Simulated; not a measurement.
# Br2O8Al2, a composed functional: a self-consistent calculation at fixed positions

Program: an electronic-structure code (development build), plane waves with its own PAW datasets. The cell is a known structure type with other elements put in, at an estimated volume. It was generated, and needn't be a real material.

## Input

Lengths are in Å, energies in eV and positions fractional. Keys for the starting density, mixing and convergence are left out.

```yaml
crystal:
  lattice:
    - [0.0, 5.172673, 0.0]
    - [5.172673, 0.0, 0.0]
    - [2.586337, 2.586337, -5.697901]
  atoms:
    - { symbol: Br, position: [0.875, 0.625, 0.75] }
    - { symbol: Br, position: [0.125, 0.375, 0.25] }
    - { symbol: O, position: [0.2637, 0.1784, 0.4024] }
    - { symbol: O, position: [0.6784, 0.3339, 0.9024] }
    - { symbol: O, position: [0.8339, 0.4192, 0.4024] }
    - { symbol: O, position: [0.9192, 0.7637, 0.9024] }
    - { symbol: O, position: [0.7363, 0.8216, 0.5976] }
    - { symbol: O, position: [0.3216, 0.6661, 0.0976] }
    - { symbol: O, position: [0.1661, 0.5808, 0.5976] }
    - { symbol: O, position: [0.0808, 0.2363, 0.0976] }
    - { symbol: Al, position: [0.375, 0.125, 0.75] }
    - { symbol: Al, position: [0.625, 0.875, 0.25] }
kpoints:
  mp_grid: { grid: [4, 4, 3], shift: [0.0, 0.0, 0.0] }
magnetization:
  spin_polarized: false
scf:
  occupations: { method: gaussian, width: 0.0576 }
  lower_state_search: "off"
hamiltonian:
  pseudopotentials: { kind: paw }
  xc: { exchange: { slater: 0.46, rpw86: 0.54 }, correlation: pbesol }
basis:
  ecutwfc: 420
```

## Result

- Free energy: -11029.5503 eV per cell, -919.1292 eV per atom (its zero depends on the PAW datasets)
- Energy extrapolated to zero smearing: -11029.5503 eV per cell
- Valence electrons: 68
- k-points at the start of the run: 26
- Spin: not polarised

Electrons near each atom are the smooth valence density's integral over a sphere (radii in Å: Br 1.40, O 0.95, Al 1.40). The spheres may overlap, only waves up to 11 Å⁻¹ are summed, and the values aren't ionic charges.

| Atom | Electrons |
|---|---|
| Br 1 | 11.20 |
| Br 2 | 11.20 |
| O 3 | 5.88 |
| O 4 | 5.88 |
| O 5 | 5.88 |
| O 6 | 5.88 |
| O 7 | 5.88 |
| O 8 | 5.88 |
| O 9 | 5.88 |
| O 10 | 5.88 |
| Al 11 | 1.64 |
| Al 12 | 1.64 |

Long-wave Fourier components of the smooth valence density, as its integral over the cell times exp(-iG·r), in electrons:

| h k l | d, Å | Re | Im |
|---|---|---|---|
| 0 1 0 | 4.710 | -13.2 | 0.00 |
| 0 1 1 | 4.710 | -13.2 | 0.00 |
| 1 0 0 | 4.710 | 13.2 | 0.00 |
| 1 0 1 | 4.710 | -13.2 | 0.00 |
| 1 1 2 | 3.078 | 9.25 | 0.00 |
| 1 1 0 | 3.078 | -9.25 | 0.00 |
| 1 -1 1 | 3.078 | 9.25 | 0.00 |
| 1 -1 -1 | 3.078 | -9.25 | 0.00 |
| 1 0 2 | 3.062 | -10.7 | 0.00 |
| 0 1 2 | 3.062 | 10.7 | 0.00 |
| 0 1 -1 | 3.062 | 10.7 | 0.00 |
| 1 0 -1 | 3.062 | 10.7 | 0.00 |
| 0 0 2 | 2.849 | 6.41 | 0.00 |
| 0 2 1 | 2.586 | -9.55 | 0.00 |

This state isn't known to be the ground state.
